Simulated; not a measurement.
# Si2Se4, PBE: a self-consistent calculation at fixed positions

Program: an electronic-structure code (development build), plane waves with its own PAW datasets. The cell is strained, with displaced atoms. It was generated, and needn't be a real material.

## Input

Lengths are in Å, energies in eV and positions fractional. Keys for the starting density, mixing and convergence are left out.

```yaml
crystal:
  lattice:
    - [-0.065698, 0.08435, 5.771509]
    - [5.180231, -2.943136, 2.788236]
    - [5.17685, 2.831778, -2.896804]
  atoms:
    - { symbol: Si, position: [0.23622, 0.004528, 0.006455] }
    - { symbol: Si, position: [0.706477, 0.969697, 0.97107] }
    - { symbol: Se, position: [0.227023, 0.953234, 0.361766] }
    - { symbol: Se, position: [0.779972, 0.101147, 0.635607] }
    - { symbol: Se, position: [0.233322, 0.310833, 0.857341] }
    - { symbol: Se, position: [0.726044, 0.678031, 0.076632] }
kpoints:
  mp_grid: { grid: [4, 4, 4], shift: [0.5, 0.5, 0.0] }
magnetization:
  spin_polarized: false
scf:
  occupations: { method: fermi_dirac }
  lower_state_search: "off"
hamiltonian:
  pseudopotentials: { kind: paw }
  xc: pbe
basis:
  ecutwfc: 420
```

## Result

- Free energy: -23146.4603 eV per cell, -3857.7434 eV per atom (its zero depends on the PAW datasets)
- Energy extrapolated to zero smearing: -23146.4601 eV per cell
- Valence electrons: 72
- k-points at the start of the run: 32
- Spin: not polarised

Electrons near each atom are the smooth valence density's integral over a sphere (radii in Å: Si 1.40, Se 1.40). The spheres may overlap, only waves up to 11 Å⁻¹ are summed, and the values aren't ionic charges.

| Atom | Electrons |
|---|---|
| Si 1 | 3.95 |
| Si 2 | 4.37 |
| Se 3 | 14.93 |
| Se 4 | 14.99 |
| Se 5 | 15.35 |
| Se 6 | 15.49 |

Long-wave Fourier components of the smooth valence density, as its integral over the cell times exp(-iG·r), in electrons:

| h k l | d, Å | Re | Im |
|---|---|---|---|
| 0 1 1 | 5.177 | 5.44 | 3.49 |
| 0 1 0 | 5.146 | 18.1 | -4.19 |
| 1 0 -1 | 5.086 | -0.18 | 0.94 |
| 0 0 1 | 5.050 | 7.60 | 4.56 |
| 1 1 0 | 4.994 | -9.53 | -7.37 |
| 1 0 0 | 4.171 | 3.32 | -0.25 |
| 1 1 -1 | 4.051 | -5.61 | -0.74 |
| 1 -1 -1 | 3.298 | 43.2 | 0.39 |
| 1 1 1 | 3.199 | -43.5 | -4.01 |
| 1 2 0 | 3.191 | 34.6 | -4.05 |
| 1 0 -2 | 3.190 | -43.9 | 7.22 |
| 0 2 1 | 3.002 | -14.5 | -7.06 |
| 1 -1 -2 | 2.990 | -7.49 | -6.30 |
| 0 1 2 | 2.945 | 5.10 | 10.1 |

This state isn't known to be the ground state.
